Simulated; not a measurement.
# Mn4Ca4Ge4, PBE: a self-consistent calculation at fixed positions

Program: an electronic-structure code (development build), plane waves with its own PAW datasets. The cell is strained, with displaced atoms. It was generated, and needn't be a real material.

## Input

Lengths are in Å, energies in eV and positions fractional. Keys for the starting density, mixing and convergence are left out.

```yaml
crystal:
  lattice:
    - [4.206883, 0.032535, -7.115815]
    - [0.033572, 4.136416, 0.000603]
    - [4.201748, 0.034609, 7.112827]
  atoms:
    - { symbol: Mn, position: [0.994954, 0.958229, 0.039739] }
    - { symbol: Mn, position: [0.487026, 0.066177, 0.520535] }
    - { symbol: Mn, position: [0.224216, 0.463732, 0.260709] }
    - { symbol: Mn, position: [0.762646, 0.415114, 0.763846] }
    - { symbol: Ca, position: [0.378781, 0.049946, 0.087471] }
    - { symbol: Ca, position: [0.906056, 0.046321, 0.579607] }
    - { symbol: Ca, position: [0.377317, 0.464064, 0.725342] }
    - { symbol: Ca, position: [0.847658, 0.491027, 0.227608] }
    - { symbol: Ge, position: [0.172236, 0.995186, 0.381644] }
    - { symbol: Ge, position: [0.660666, 0.986659, 0.885907] }
    - { symbol: Ge, position: [0.079349, 0.527967, 0.872476] }
    - { symbol: Ge, position: [0.607985, 0.599611, 0.378996] }
kpoints:
  mp_grid: { grid: [3, 4, 3], shift: [0.0, 0.5, 0.0] }
magnetization:
  spin_polarized: false
scf:
  occupations: { method: fermi_dirac }
  lower_state_search: "off"
hamiltonian:
  pseudopotentials: { kind: paw }
  xc: pbe
basis:
  ecutwfc: 420
```

## Result

- Free energy: -40042.4574 eV per cell, -3336.8715 eV per atom (its zero depends on the PAW datasets)
- Energy extrapolated to zero smearing: -40042.1801 eV per cell
- Valence electrons: 156
- k-points at the start of the run: 18
- Spin: not polarised

Electrons near each atom are the smooth valence density's integral over a sphere (radii in Å: Mn 1.40, Ca 1.40, Ge 1.40). The spheres may overlap, only waves up to 11 Å⁻¹ are summed, and the values aren't ionic charges.

| Atom | Electrons |
|---|---|
| Mn 1 | 14.45 |
| Mn 2 | 14.46 |
| Mn 3 | 14.46 |
| Mn 4 | 14.47 |
| Ca 5 | 8.52 |
| Ca 6 | 8.54 |
| Ca 7 | 8.53 |
| Ca 8 | 8.55 |
| Ge 9 | 13.31 |
| Ge 10 | 13.13 |
| Ge 11 | 13.06 |
| Ge 12 | 12.93 |

Long-wave Fourier components of the smooth valence density, as the integral over the cell of the density times exp(-iG·r), in electrons:

| h k l | d, Å | Re | Im |
|---|---|---|---|
| 1 0 0 | 7.241 | 3.58 | 0.81 |
| 0 0 1 | 7.236 | -0.52 | -1.95 |
| 1 0 -1 | 7.114 | 47.5 | 7.00 |
| 1 0 1 | 4.204 | -1.51 | -0.59 |
| 0 1 0 | 4.136 | 2.36 | -7.00 |
| 2 0 -1 | 4.132 | 6.88 | -5.64 |
| 1 0 -2 | 4.130 | -0.64 | 1.20 |
| 2 0 0 | 3.620 | -1.22 | -12.2 |
| 0 0 2 | 3.618 | -5.00 | 22.7 |
| 1 1 0 | 3.613 | -5.46 | 2.12 |
| 0 1 1 | 3.613 | 7.38 | 2.52 |
| 1 -1 -1 | 3.576 | -1.01 | 27.4 |
| 1 1 -1 | 3.575 | 9.85 | 15.0 |
| 1 -1 0 | 3.570 | -1.88 | -5.70 |

This state isn't known to be the ground state. Spin polarisation was switched off, and a magnetic state may lie much lower.
